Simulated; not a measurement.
# Tl2Fe2O6, r2SCAN: a self-consistent calculation at fixed positions

Program: an electronic-structure code (development build), plane waves with its own PAW datasets. The cell is a known structure type with other elements put in, then strained and with its atoms displaced. It was generated, and needn't be a real material.

## Input

Lengths are in Å, energies in eV and positions fractional. Keys for the starting density, mixing and convergence are left out.

```yaml
crystal:
  lattice:
    - [5.576589, 0.023405, -0.011555]
    - [0.023246, 3.220885, -4.438316]
    - [-2.790967, 1.610485, 4.494221]
  atoms:
    - { symbol: Tl, position: [0.080492, 0.541043, 0.724831] }
    - { symbol: Tl, position: [0.588209, 0.046199, 0.738163] }
    - { symbol: Fe, position: [0.314155, 0.211379, 0.187372] }
    - { symbol: Fe, position: [0.800412, 0.688613, 0.180599] }
    - { symbol: O, position: [0.007563, 0.386045, 0.188572] }
    - { symbol: O, position: [0.475344, 0.400133, 0.059078] }
    - { symbol: O, position: [0.524772, 0.896593, 0.059386] }
    - { symbol: O, position: [0.629103, 0.396123, 0.666336] }
    - { symbol: O, position: [0.990293, 0.865531, 0.645924] }
    - { symbol: O, position: [0.094442, 0.891249, 0.192163] }
kpoints:
  mp_grid: { grid: [4, 4, 5], shift: [0.0, 0.0, 0.5] }
magnetization:
  spin_polarized: false
scf:
  occupations: { method: gaussian, width: 0.0572 }
  lower_state_search: "off"
hamiltonian:
  pseudopotentials: { kind: paw }
  xc: r2scan
basis:
  ecutwfc: 500
```

## Result

- Free energy: -35291.4372 eV per cell, -3529.1437 eV per atom (its zero depends on the PAW datasets)
- Energy extrapolated to zero smearing: -35291.4218 eV per cell
- Valence electrons: 94
- k-points at the start of the run: 42
- Spin: not polarised

Electrons near each atom are the smooth valence density's integral over a sphere (radii in Å: Tl 1.40, Fe 1.40, O 0.95). The spheres may overlap, only waves up to 11 Å⁻¹ are summed, and the values aren't ionic charges.

| Atom | Electrons |
|---|---|
| Tl 1 | 11.28 |
| Tl 2 | 11.23 |
| Fe 3 | 15.91 |
| Fe 4 | 16.35 |
| O 5 | 5.65 |
| O 6 | 5.64 |
| O 7 | 5.60 |
| O 8 | 5.63 |
| O 9 | 5.68 |
| O 10 | 5.58 |

Long-wave Fourier components of the smooth valence density, as the integral over the cell of the density times exp(-iG·r), in electrons:

| h k l | d, Å | Re | Im |
|---|---|---|---|
| 1 0 0 | 4.565 | 0.00 | 1.75 |
| 1 0 -1 | 4.546 | -1.67 | 0.70 |
| 0 1 0 | 4.537 | -2.53 | -0.16 |
| 0 1 -1 | 4.471 | 0.58 | -1.37 |
| 0 0 1 | 3.949 | 15.8 | -10.9 |
| 1 1 -1 | 3.926 | 2.05 | -20.3 |
| 1 -1 0 | 3.893 | 6.18 | -20.1 |
| 1 1 0 | 2.804 | -23.4 | 11.7 |
| 2 0 -1 | 2.788 | -23.3 | -8.55 |
| 1 -1 -1 | 2.784 | 16.4 | 22.4 |
| 1 1 -2 | 2.764 | 14.4 | -19.4 |
| 1 -1 1 | 2.761 | -3.92 | -24.5 |
| 0 2 -1 | 2.741 | -4.48 | -23.1 |
| 0 1 1 | 2.388 | -1.04 | 0.00 |

This state isn't known to be the ground state. Spin polarisation was switched off, and a magnetic state may lie much lower.
